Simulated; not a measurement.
# F6FeSn, a composed functional: a self-consistent calculation at fixed positions

Program: an electronic-structure code (development build), plane waves with its own PAW datasets. The cell is strained, with displaced atoms. It was generated, and needn't be a real material.

## Input

Lengths are in Å, energies in eV and positions fractional. Keys for the starting density, mixing and convergence are left out.

```yaml
crystal:
  lattice:
    - [5.344392, 0.033276, -0.04332]
    - [-2.643378, 4.501708, -0.021734]
    - [-2.701123, 1.444907, 4.726759]
  atoms:
    - { symbol: F, position: [0.43103, 0.99959, 0.251451] }
    - { symbol: F, position: [0.014781, 0.165202, 0.269615] }
    - { symbol: F, position: [0.843188, 0.597276, 0.269642] }
    - { symbol: F, position: [0.536627, 0.997991, 0.764515] }
    - { symbol: F, position: [0.026985, 0.82169, 0.754315] }
    - { symbol: F, position: [0.170563, 0.415618, 0.739657] }
    - { symbol: Fe, position: [0.532618, 0.514062, 0.55249] }
    - { symbol: Sn, position: [0.00163, 0.982302, 0.974459] }
kpoints:
  mp_grid: { grid: [4, 4, 4], shift: [0.0, 0.0, 0.0] }
magnetization:
  spin_polarized: false
scf:
  occupations: { method: tetrahedron }
  lower_state_search: "off"
hamiltonian:
  pseudopotentials: { kind: paw }
  xc: { exchange: { slater: 0.51, rpbe: 0.49 }, correlation: lyp }
basis:
  ecutwfc: 420
```

## Result

- Free energy: -15143.9590 eV per cell, -1892.9949 eV per atom (its zero depends on the PAW datasets)
- Valence electrons: 72
- k-points at the start of the run: 36
- Spin: not polarised

Electrons near each atom are the smooth valence density's integral over a sphere (radii in Å: F 0.96, Fe 1.40, Sn 1.40). The spheres may overlap, only waves up to 11 Å⁻¹ are summed, and the values aren't ionic charges.

| Atom | Electrons |
|---|---|
| F 1 | 6.63 |
| F 2 | 6.58 |
| F 3 | 6.63 |
| F 4 | 6.58 |
| F 5 | 6.70 |
| F 6 | 6.64 |
| Fe 7 | 14.55 |
| Sn 8 | 12.60 |

Long-wave Fourier components of the smooth valence density, as its integral over the cell times exp(-iG·r), in electrons:

| h k l | d, Å | Re | Im |
|---|---|---|---|
| 0 0 1 | 4.718 | -3.59 | 5.91 |
| 1 0 0 | 4.366 | 4.38 | -0.55 |
| 1 -1 -1 | 4.358 | 1.52 | -3.56 |
| 0 1 0 | 4.327 | 4.94 | 2.97 |
| 1 0 -1 | 3.914 | 13.3 | 0.79 |
| 1 -1 0 | 3.835 | 15.9 | -4.55 |
| 0 1 1 | 3.776 | 17.3 | -2.76 |
| 0 1 -1 | 2.812 | 22.7 | 3.38 |
| 1 -1 -2 | 2.805 | 20.1 | 4.29 |
| 1 0 1 | 2.779 | 21.2 | -5.15 |
| 2 -1 -1 | 2.672 | 6.66 | -1.44 |
| 1 1 0 | 2.638 | 3.80 | -3.04 |
| 1 -2 -1 | 2.610 | 4.07 | 1.34 |
| 1 0 -2 | 2.440 | -6.44 | -5.04 |

This state isn't known to be the ground state.
